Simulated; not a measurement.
# TbO2H, a composed functional: a self-consistent calculation at fixed positions

Program: an electronic-structure code (development build), plane waves with its own PAW datasets. The system is an isolated atom, molecule or cluster in a periodic box.

## Input

Lengths are in Å, energies in eV and positions fractional. Keys for the starting density, mixing and convergence are left out.

```yaml
crystal:
  lattice:
    - [15.164848, 0.0, 0.0]
    - [0.0, 15.164848, 0.0]
    - [0.0, 0.0, 15.164848]
  atoms:
    - { symbol: Tb, position: [0.5, 0.5, 0.5], spin: 6 }
    - { symbol: O, position: [0.5, 0.5, 0.643655932] }
    - { symbol: O, position: [0.5, 0.5, 0.344673403] }
    - { symbol: H, position: [0.5, 0.558028936, 0.317637194] }
kpoints:
  mp_grid: { grid: [1, 1, 1], shift: [0.0, 0.0, 0.0] }
magnetization:
  spin_polarized: true
scf:
  occupations: { method: fermi_dirac }
hamiltonian:
  pseudopotentials: { kind: paw }
  xc:
    exchange: { pbe: { weight: 1.0, kappa: 1.262, mu: 0.2536 } }
    correlation: pbe
basis:
  ecutwfc: 420
```

## Result

- Free energy: -11153.0592 eV per cell, -2788.2648 eV per atom (its zero depends on the PAW datasets)
- Energy extrapolated to zero smearing: -11153.0085 eV per cell
- Valence electrons: 32
- k-points at the start of the run: 1
- Spin: collinear
- Total spin moment of the cell: about 6.0 μB

Electrons near each atom are the smooth valence density's integral over a sphere (radii in Å: Tb 1.40, O 0.95, H 0.66). The spheres may overlap, only waves up to 11 Å⁻¹ are summed, and the values aren't ionic charges. The spin moments are the program's own, from other spheres that don't overlap.

| Atom | Electrons | Spin moment, μB |
|---|---|---|
| Tb 1 | 16.75 | 5.48 |
| O 2 | 5.43 | 0.27 |
| O 3 | 5.76 | 0.02 |
| H 4 | 1.05 | 0.00 |

Long-wave Fourier components of the smooth valence density, as its integral over the cell times exp(-iG·r), in electrons:

| h k l | d, Å | Re | Im |
|---|---|---|---|
| 0 0 1 | 15.165 | -25.5 | -0.90 |
| 0 1 0 | 15.165 | -31.4 | 0.27 |
| 1 0 0 | 15.165 | -31.4 | 0.00 |
| 0 1 1 | 10.723 | 25.3 | 0.73 |
| 0 1 -1 | 10.723 | 24.8 | -1.00 |
| 1 0 1 | 10.723 | 25.0 | 0.89 |
| 1 0 -1 | 10.723 | 25.0 | -0.89 |
| 1 1 0 | 10.723 | 30.8 | -0.27 |
| 1 -1 0 | 10.723 | 30.8 | 0.27 |
| 1 1 1 | 8.755 | -24.8 | -0.73 |
| 1 1 -1 | 8.755 | -24.4 | 0.98 |
| 1 -1 1 | 8.755 | -24.4 | -0.98 |
| 1 -1 -1 | 8.755 | -24.8 | 0.73 |
| 0 0 2 | 7.582 | 12.0 | 0.18 |

This state isn't known to be the ground state.
